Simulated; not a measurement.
# Na4Mg2Pb2, r2SCAN: a self-consistent calculation at fixed positions

Program: an electronic-structure code (development build), plane waves with its own PAW datasets. The cell is strained, with displaced atoms. It was generated, and needn't be a real material.

## Input

Lengths are in Å, energies in eV and positions fractional. Keys for the starting density, mixing and convergence are left out.

```yaml
crystal:
  lattice:
    - [5.154129, 0.010012, -0.072676]
    - [-2.568394, 4.557689, 0.107033]
    - [-0.144655, 0.162479, 10.569567]
  atoms:
    - { symbol: Na, position: [0.311772, 0.673215, 0.584003] }
    - { symbol: Na, position: [0.65391, 0.340626, 0.087365] }
    - { symbol: Na, position: [0.325755, 0.669279, 0.908402] }
    - { symbol: Na, position: [0.656581, 0.323506, 0.416844] }
    - { symbol: Mg, position: [0.012215, 0.019583, 0.253329] }
    - { symbol: Mg, position: [0.984749, 0.991461, 0.743807] }
    - { symbol: Pb, position: [0.343014, 0.67351, 0.255801] }
    - { symbol: Pb, position: [0.631623, 0.312893, 0.756412] }
kpoints:
  mp_grid: { grid: [4, 4, 2], shift: [0.0, 0.0, 0.0] }
magnetization:
  spin_polarized: false
scf:
  occupations: { method: fermi_dirac }
  lower_state_search: "off"
hamiltonian:
  pseudopotentials: { kind: paw }
  xc: r2scan
basis:
  ecutwfc: 500
```

## Result

- Free energy: -33650.5921 eV per cell, -4206.3240 eV per atom (its zero depends on the PAW datasets)
- Energy extrapolated to zero smearing: -33650.5738 eV per cell
- Valence electrons: 84
- k-points at the start of the run: 20
- Spin: not polarised

Electrons near each atom are the smooth valence density's integral over a sphere (radii in Å: Na 1.40, Mg 1.40, Pb 1.40). The spheres may overlap, only waves up to 11 Å⁻¹ are summed, and the values aren't ionic charges.

| Atom | Electrons |
|---|---|
| Na 1 | 8.21 |
| Na 2 | 8.20 |
| Na 3 | 8.21 |
| Na 4 | 8.21 |
| Mg 5 | 8.76 |
| Mg 6 | 8.77 |
| Pb 7 | 12.13 |
| Pb 8 | 12.13 |

Long-wave Fourier components of the smooth valence density, as the integral over the cell of the density times exp(-iG·r), in electrons:

| h k l | d, Å | Re | Im |
|---|---|---|---|
| 0 0 1 | 10.563 | -0.86 | 0.23 |
| 0 0 2 | 5.281 | -25.2 | 1.57 |
| 0 1 0 | 4.561 | -7.28 | -0.79 |
| 1 0 0 | 4.495 | -11.4 | -2.08 |
| 1 -1 0 | 4.478 | -8.88 | -1.08 |
| 0 1 1 | 4.235 | 2.36 | 0.36 |
| 1 -1 -1 | 4.182 | -3.95 | -0.05 |
| 1 0 -1 | 4.150 | 2.74 | 1.13 |
| 0 1 -1 | 4.141 | -4.26 | -1.36 |
| 1 0 1 | 4.123 | -4.68 | 0.55 |
| 1 -1 1 | 4.066 | 5.59 | -1.33 |
| 0 0 3 | 3.521 | -0.30 | -0.02 |
| 0 1 2 | 3.506 | -13.7 | 0.10 |
| 1 -1 -2 | 3.484 | -12.9 | -0.26 |

This state isn't known to be the ground state.
